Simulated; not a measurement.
# I2Pt2Hg2, r2SCAN: a self-consistent calculation at fixed positions

Program: an electronic-structure code (development build), plane waves with its own PAW datasets. The cell is a known structure type with other elements put in, at an estimated volume. It was generated, and needn't be a real material.

## Input

Lengths are in Å, energies in eV and positions fractional. Keys for the starting density, mixing and convergence are left out.

```yaml
crystal:
  lattice:
    - [4.181152, 0.0, 0.0]
    - [0.0, 4.181152, 0.0]
    - [0.0, 0.0, 9.647038]
  atoms:
    - { symbol: I, position: [0.0, 0.5, 0.669] }
    - { symbol: I, position: [0.5, 0.0, 0.331] }
    - { symbol: Pt, position: [0.0, 0.0, 0.0] }
    - { symbol: Pt, position: [0.5, 0.5, 0.0] }
    - { symbol: Hg, position: [0.0, 0.5, 0.121] }
    - { symbol: Hg, position: [0.5, 0.0, 0.879] }
kpoints:
  mp_grid: { grid: [4, 4, 2], shift: [0.0, 0.0, 0.5] }
magnetization:
  spin_polarized: false
scf:
  occupations: { method: gaussian, width: 0.1676 }
  lower_state_search: "off"
hamiltonian:
  pseudopotentials: { kind: paw }
  xc: r2scan
basis:
  ecutwfc: 500
```

## Result

- Free energy: -67779.1460 eV per cell, -11296.5243 eV per atom (its zero depends on the PAW datasets)
- Energy extrapolated to zero smearing: -67779.0951 eV per cell
- Valence electrons: 110
- k-points at the start of the run: 6
- Spin: not polarised

Electrons near each atom are the smooth valence density's integral over a sphere (radii in Å: I 1.40, Pt 1.40, Hg 1.40). The spheres may overlap, only waves up to 11 Å⁻¹ are summed, and the values aren't ionic charges.

| Atom | Electrons |
|---|---|
| I 1 | 14.97 |
| I 2 | 14.97 |
| Pt 3 | 17.55 |
| Pt 4 | 17.55 |
| Hg 5 | 19.20 |
| Hg 6 | 19.20 |

Long-wave Fourier components of the smooth valence density, as its integral over the cell times exp(-iG·r), in electrons:

| h k l | d, Å | Re | Im |
|---|---|---|---|
| 0 0 1 | 9.647 | 45.9 | 0.00 |
| 0 0 2 | 4.824 | 16.7 | 0.00 |
| 0 1 1 | 3.836 | 0.00 | -0.91 |
| 0 1 -1 | 3.836 | 0.00 | 0.91 |
| 1 0 1 | 3.836 | 0.00 | 0.91 |
| 1 0 -1 | 3.836 | 0.00 | -0.91 |
| 0 0 3 | 3.216 | 27.4 | 0.00 |
| 0 1 2 | 3.159 | 0.00 | 43.8 |
| 0 1 -2 | 3.159 | 0.00 | -43.8 |
| 1 0 2 | 3.159 | 0.00 | -43.8 |
| 1 0 -2 | 3.159 | 0.00 | 43.8 |
| 1 1 0 | 2.957 | -22.9 | 0.00 |
| 1 -1 0 | 2.957 | -22.9 | 0.00 |
| 1 1 1 | 2.827 | 12.7 | 0.00 |

This state isn't known to be the ground state.
